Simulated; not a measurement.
# Rh6Sc2, BLYP with spin-orbit coupling: a self-consistent calculation at fixed positions

Program: an electronic-structure code (development build), plane waves with its own PAW datasets. The cell is strained, with displaced atoms. It was generated, and needn't be a real material.

## Input

Lengths are in Å, energies in eV and positions fractional. Keys for the starting density, mixing and convergence are left out.

```yaml
crystal:
  lattice:
    - [3.93177, 0.019212, -3.910622]
    - [0.00496, 3.926391, -0.014252]
    - [3.905252, -0.009292, 3.884104]
  atoms:
    - { symbol: Rh, position: [0.251761, 0.530688, 0.704271] }
    - { symbol: Rh, position: [0.736691, 0.536672, 0.288116] }
    - { symbol: Rh, position: [0.006433, 0.001579, 0.516615] }
    - { symbol: Rh, position: [0.49644, 0.014487, 0.012769] }
    - { symbol: Rh, position: [0.246534, 0.496816, 0.267161] }
    - { symbol: Rh, position: [0.753213, 0.467287, 0.752422] }
    - { symbol: Sc, position: [0.981684, 0.989792, 0.000477] }
    - { symbol: Sc, position: [0.545369, 0.997096, 0.494825] }
kpoints:
  mp_grid: { grid: [3, 5, 3], shift: [0.0, 0.0, 0.0] }
magnetization:
  noncollinear: true
  spin_orbit: true
scf:
  occupations: { method: gaussian, width: 0.0121 }
hamiltonian:
  pseudopotentials: { kind: paw_fr }
  xc: blyp
basis:
  ecutwfc: 420
```

## Result

- Free energy: -42801.2342 eV per cell, -5350.1543 eV per atom (its zero depends on the PAW datasets)
- Energy extrapolated to zero smearing: -42801.2337 eV per cell
- Valence electrons: 124
- k-points at the start of the run: 23
- Spin: spinor wavefunctions, with every site's spin moment under 0.01 μB

Electrons near each atom are the smooth valence density's integral over a sphere (radii in Å: Rh 1.40, Sc 1.40). The spheres may overlap, only waves up to 11 Å⁻¹ are summed, and the values aren't ionic charges.

| Atom | Electrons |
|---|---|
| Rh 1 | 16.44 |
| Rh 2 | 16.52 |
| Rh 3 | 16.53 |
| Rh 4 | 16.31 |
| Rh 5 | 16.42 |
| Rh 6 | 16.47 |
| Sc 7 | 9.83 |
| Sc 8 | 10.18 |

Long-wave Fourier components of the smooth valence density, as the integral over the cell of the density times exp(-iG·r), in electrons:

| h k l | d, Å | Re | Im |
|---|---|---|---|
| 1 0 0 | 5.545 | -0.52 | 2.67 |
| 0 0 1 | 5.508 | -8.98 | -0.08 |
| 0 1 0 | 3.926 | -9.43 | 1.88 |
| 1 0 1 | 3.918 | -10.9 | 4.58 |
| 1 0 -1 | 3.897 | -9.40 | -2.39 |
| 1 1 0 | 3.215 | 2.38 | 3.28 |
| 0 1 -1 | 3.202 | 4.26 | -2.11 |
| 1 -1 0 | 3.194 | -0.76 | 1.41 |
| 0 1 1 | 3.192 | 9.19 | -1.57 |
| 1 1 1 | 2.777 | -7.59 | 6.71 |
| 1 1 -1 | 2.776 | -9.42 | -8.67 |
| 2 0 0 | 2.773 | -9.14 | -3.73 |
| 1 -1 1 | 2.770 | -7.54 | -9.04 |
| 1 -1 -1 | 2.756 | -9.50 | 0.89 |

This state isn't known to be the ground state.
